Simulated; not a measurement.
# B2Pd, PBE: a self-consistent calculation at fixed positions

Program: an electronic-structure code (development build), plane waves with its own PAW datasets. The cell is a known structure type with other elements put in, then strained and with its atoms displaced. It was generated, and needn't be a real material.

## Input

Lengths are in Å, energies in eV and positions fractional. Keys for the starting density, mixing and convergence are left out.

```yaml
crystal:
  lattice:
    - [2.742157, -0.007782, 0.013746]
    - [-1.377818, 2.368492, 0.003223]
    - [0.014846, 0.01259, 2.967055]
  atoms:
    - { symbol: B, position: [0.334812, 0.662, 0.452574] }
    - { symbol: B, position: [0.617727, 0.300129, 0.468982] }
    - { symbol: Pd, position: [0.991206, 0.997963, 0.059418] }
kpoints:
  mp_grid: { grid: [7, 7, 6], shift: [0.0, 0.0, 0.5] }
magnetization:
  spin_polarized: false
scf:
  occupations: { method: fermi_dirac }
  lower_state_search: "off"
hamiltonian:
  pseudopotentials: { kind: paw }
  xc: pbe
basis:
  ecutwfc: 420
```

## Result

- Free energy: -7278.3632 eV per cell, -2426.1211 eV per atom (its zero depends on the PAW datasets)
- Energy extrapolated to zero smearing: -7278.3474 eV per cell
- Valence electrons: 24
- k-points at the start of the run: 147
- Spin: not polarised

Electrons near each atom are the smooth valence density's integral over a sphere (radii in Å: B 1.15, Pd 1.40). The spheres may overlap, only waves up to 11 Å⁻¹ are summed, and the values aren't ionic charges.

| Atom | Electrons |
|---|---|
| B 1 | 4.71 |
| B 2 | 4.64 |
| Pd 3 | 18.99 |

Long-wave Fourier components of the smooth valence density, as its integral over the cell times exp(-iG·r), in electrons:

| h k l | d, Å | Re | Im |
|---|---|---|---|
| 0 0 1 | 2.967 | 7.77 | -4.95 |
| 1 -1 0 | 2.378 | 8.45 | 0.38 |
| 1 0 0 | 2.366 | 7.95 | 0.30 |
| 0 1 0 | 2.365 | 8.47 | 0.02 |
| 1 0 1 | 1.862 | 6.90 | -1.85 |
| 1 -1 1 | 1.860 | 6.67 | -2.05 |
| 0 1 1 | 1.857 | 6.53 | -2.21 |
| 1 -1 -1 | 1.852 | 6.34 | 2.59 |
| 0 1 -1 | 1.841 | 6.32 | 2.42 |
| 1 0 -1 | 1.838 | 6.58 | 2.66 |
| 0 0 2 | 1.483 | 3.32 | -2.63 |
| 2 -1 0 | 1.371 | 3.25 | 0.32 |
| 1 -2 0 | 1.370 | 3.06 | 0.11 |
| 1 1 0 | 1.363 | 3.18 | 0.20 |

This state isn't known to be the ground state.
